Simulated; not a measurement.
# SnCoS4Cu2, a composed functional: a self-consistent calculation at fixed positions

Program: an electronic-structure code (development build), plane waves with its own PAW datasets. The cell is strained, with displaced atoms. It was generated, and needn't be a real material.

## Input

Lengths are in Å, energies in eV and positions fractional. Keys for the starting density, mixing and convergence are left out.

```yaml
crystal:
  lattice:
    - [-0.002172, 5.389533, -0.018263]
    - [5.435904, -0.002172, -0.005067]
    - [2.721932, 2.711939, -5.415627]
  atoms:
    - { symbol: Sn, position: [0.511922, 0.52091, 0.974874] }
    - { symbol: Co, position: [0.991277, 0.995741, 0.021414] }
    - { symbol: S, position: [0.420601, 0.367588, 0.71951] }
    - { symbol: S, position: [0.644746, 0.127821, 0.250498] }
    - { symbol: S, position: [0.865337, 0.894399, 0.736428] }
    - { symbol: S, position: [0.076342, 0.638822, 0.261489] }
    - { symbol: Cu, position: [0.73722, 0.220076, 0.49831] }
    - { symbol: Cu, position: [0.276493, 0.762082, 0.469283] }
kpoints:
  mp_grid: { grid: [4, 4, 4], shift: [0.0, 0.5, 0.0] }
magnetization:
  spin_polarized: false
scf:
  occupations: { method: gaussian, width: 0.2361 }
  lower_state_search: "off"
hamiltonian:
  pseudopotentials: { kind: paw }
  xc: { exchange: { pbe: 0.18, slater: 0.82 }, correlation: lyp }
basis:
  ecutwfc: 420
```

## Result

- Free energy: -27442.9029 eV per cell, -3430.3629 eV per atom (its zero depends on the PAW datasets)
- Energy extrapolated to zero smearing: -27442.7840 eV per cell
- Valence electrons: 93
- k-points at the start of the run: 32
- Spin: not polarised

Electrons near each atom are the smooth valence density's integral over a sphere (radii in Å: Sn 1.40, Co 1.39, S 1.32, Cu 1.40). The spheres may overlap, only waves up to 11 Å⁻¹ are summed, and the values aren't ionic charges.

| Atom | Electrons |
|---|---|
| Sn 1 | 12.44 |
| Co 2 | 16.67 |
| S 3 | 5.43 |
| S 4 | 5.50 |
| S 5 | 5.48 |
| S 6 | 5.37 |
| Cu 7 | 19.14 |
| Cu 8 | 18.51 |

Long-wave Fourier components of the smooth valence density, as its integral over the cell times exp(-iG·r), in electrons:

| h k l | d, Å | Re | Im |
|---|---|---|---|
| 0 0 1 | 5.404 | -9.48 | -3.87 |
| 0 1 1 | 4.860 | 3.74 | -1.67 |
| 0 1 0 | 4.853 | 9.31 | 1.77 |
| 1 0 1 | 4.836 | 5.55 | -3.82 |
| 1 0 0 | 4.810 | 0.15 | 4.38 |
| 1 -1 0 | 3.829 | -8.13 | 2.58 |
| 1 1 1 | 3.826 | -7.86 | -4.72 |
| 1 1 2 | 3.131 | 50.2 | -6.17 |
| 1 -1 1 | 3.129 | 49.5 | 11.3 |
| 1 -1 -1 | 3.119 | 49.6 | -15.0 |
| 1 1 0 | 3.113 | 50.0 | 10.6 |
| 0 1 2 | 3.006 | 1.58 | -4.70 |
| 1 0 2 | 3.005 | 5.90 | -5.15 |
| 0 1 -1 | 3.000 | -1.89 | 4.57 |

This state isn't known to be the ground state.
